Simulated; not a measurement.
# Y2CoH6, PBE: a self-consistent calculation at fixed positions

Program: an electronic-structure code (development build), plane waves with its own PAW datasets. The cell is a known structure type with other elements put in, then strained and with its atoms displaced. It was generated, and needn't be a real material.

## Input

Lengths are in Å, energies in eV and positions fractional. Keys for the starting density, mixing and convergence are left out.

```yaml
crystal:
  lattice:
    - [5.285003, -0.029046, -0.035819]
    - [-2.667656, 4.625278, 0.008695]
    - [-0.026674, -0.007923, 3.914106]
  atoms:
    - { symbol: "Y", position: [0.312366, 0.674964, 0.201467] }
    - { symbol: "Y", position: [0.658088, 0.322617, 0.719868] }
    - { symbol: Co, position: [0.991257, 0.986966, 0.9851] }
    - { symbol: H, position: [0.814724, 0.176142, 0.243882] }
    - { symbol: H, position: [0.856526, 0.654778, 0.224073] }
    - { symbol: H, position: [0.330477, 0.189706, 0.2181] }
    - { symbol: H, position: [0.197402, 0.840475, 0.688392] }
    - { symbol: H, position: [0.677183, 0.844812, 0.798563] }
    - { symbol: H, position: [0.179906, 0.345193, 0.763806] }
kpoints:
  mp_grid: { grid: [4, 4, 5], shift: [0.5, 0.5, 0.0] }
magnetization:
  spin_polarized: false
scf:
  occupations: { method: fermi_dirac }
  lower_state_search: "off"
hamiltonian:
  pseudopotentials: { kind: paw }
  xc: pbe
basis:
  ecutwfc: 420
```

## Result

- Free energy: -12921.1083 eV per cell, -1435.6787 eV per atom (its zero depends on the PAW datasets)
- Energy extrapolated to zero smearing: -12921.0145 eV per cell
- Valence electrons: 45
- k-points at the start of the run: 40
- Spin: not polarised

Electrons near each atom are the smooth valence density's integral over a sphere (radii in Å: Y 1.40, Co 1.39, H 0.66). The spheres may overlap, only waves up to 11 Å⁻¹ are summed, and the values aren't ionic charges.

| Atom | Electrons |
|---|---|
| Y 1 | 8.81 |
| Y 2 | 8.78 |
| Co 3 | 16.73 |
| H 4 | 0.62 |
| H 5 | 0.64 |
| H 6 | 0.64 |
| H 7 | 0.62 |
| H 8 | 0.68 |
| H 9 | 0.63 |

Long-wave Fourier components of the smooth valence density, as its integral over the cell times exp(-iG·r), in electrons:

| h k l | d, Å | Re | Im |
|---|---|---|---|
| 0 1 0 | 4.611 | 8.74 | 1.06 |
| 1 -1 0 | 4.607 | 6.58 | -1.16 |
| 1 0 0 | 4.563 | 8.56 | 0.04 |
| 0 0 1 | 3.914 | 15.2 | 1.45 |
| 1 -1 -1 | 2.997 | 5.61 | 0.03 |
| 1 0 -1 | 2.991 | 19.9 | -1.28 |
| 0 1 -1 | 2.990 | 4.46 | 1.82 |
| 0 1 1 | 2.978 | 19.7 | 4.50 |
| 1 -1 1 | 2.968 | 19.1 | 3.79 |
| 1 0 1 | 2.951 | 4.65 | -1.07 |
| 1 -2 0 | 2.670 | 19.4 | -0.28 |
| 1 1 0 | 2.644 | 19.3 | 2.74 |
| 2 -1 0 | 2.642 | 19.3 | 1.59 |
| 0 2 0 | 2.305 | 4.56 | 1.91 |

This state isn't known to be the ground state.
